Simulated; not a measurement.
# S4Na2Cr2, r2SCAN with spin-orbit coupling: a self-consistent calculation at fixed positions

Program: an electronic-structure code (development build), plane waves with its own PAW datasets. The cell matches entry 1539842 of the Crystallography Open Database, at 1.003 times its volume per atom.

## Input

Lengths are in Å, energies in eV and positions fractional. Keys for the starting density, mixing and convergence are left out.

```yaml
crystal:
  lattice:
    - [1.756677, 3.042653, 0.0]
    - [5.270029, -3.042653, 0.0]
    - [-1.756676, 1.014218, 6.529561]
  atoms:
    - { symbol: S, position: [0.0, 0.264, 0.792] }
    - { symbol: S, position: [0.5, 0.764, 0.792] }
    - { symbol: S, position: [0.0, 0.736, 0.208] }
    - { symbol: S, position: [0.5, 0.236, 0.208] }
    - { symbol: Na, position: [0.0, 0.5, 0.5] }
    - { symbol: Na, position: [0.5, 0.0, 0.5] }
    - { symbol: Cr, position: [0.0, 0.0, 0.0], spin: 3, spin_axis: [-0.25692, 0.14833, 0.95498] }
    - { symbol: Cr, position: [0.5, 0.5, 0.0], spin: -3, spin_axis: [-0.25692, 0.14833, 0.95498] }
kpoints:
  mp_grid: { grid: [5, 3, 3], shift: [0.0, 0.0, 0.0] }
magnetization:
  noncollinear: true
  spin_orbit: true
scf:
  occupations: { method: fermi_dirac }
hamiltonian:
  pseudopotentials: { kind: paw_fr }
  xc: r2scan
total_charge: -1
basis:
  ecutwfc: 500
```

## Result

- Free energy: -13363.5383 eV per cell, -1670.4423 eV per atom (its zero depends on the PAW datasets)
- Energy extrapolated to zero smearing: -13363.4831 eV per cell
- Valence electrons: 71
- k-points at the start of the run: 23
- Spin: spinor wavefunctions
- Total spin moment of the cell: about (0.0, 0.0, 0.0) μB

Electrons near each atom are the smooth valence density's integral over a sphere (radii in Å: S 1.32, Na 1.40, Cr 1.40). The spheres may overlap, only waves up to 11 Å⁻¹ are summed, and the values aren't ionic charges. The spin moments are the program's own, under a smooth weight round each atom that overlaps its neighbours', so an atom can show some of a neighbour's spin and they needn't add up to the total.

| Atom | Electrons | Spin moment (x, y, z), μB |
|---|---|---|
| S 1 | 5.56 | 0.01, 0.00, -0.02 |
| S 2 | 5.56 | -0.01, 0.00, 0.02 |
| S 3 | 5.56 | 0.01, 0.00, -0.02 |
| S 4 | 5.56 | -0.01, 0.00, 0.02 |
| Na 5 | 8.40 | 0.00, 0.00, 0.00 |
| Na 6 | 8.40 | 0.00, 0.00, 0.00 |
| Cr 7 | 13.39 | -0.76, 0.44, 2.81 |
| Cr 8 | 13.39 | 0.76, -0.44, -2.81 |

Long-wave Fourier components of the smooth valence density, as its integral over the cell times exp(-iG·r), in electrons:

| h k l | d, Å | Re | Im |
|---|---|---|---|
| 0 0 1 | 6.530 | 14.2 | 0.00 |
| 0 0 2 | 3.265 | 22.7 | 0.00 |
| 1 1 0 | 3.007 | 4.53 | 0.00 |
| 1 -1 0 | 3.007 | 4.53 | 0.00 |
| 0 2 -1 | 3.007 | 4.54 | 0.00 |
| 1 1 -1 | 2.906 | 21.5 | 0.00 |
| 1 -1 1 | 2.906 | 21.5 | 0.00 |
| 0 2 0 | 2.906 | 21.5 | 0.00 |
| 1 1 1 | 2.584 | 36.8 | 0.00 |
| 1 -1 -1 | 2.584 | 36.8 | 0.00 |
| 0 2 -2 | 2.584 | 36.8 | 0.00 |
| 1 -1 2 | 2.403 | 1.18 | 0.00 |
| 1 1 -2 | 2.403 | 1.18 | 0.00 |
| 0 2 1 | 2.403 | 1.20 | 0.00 |

This state isn't known to be the ground state.
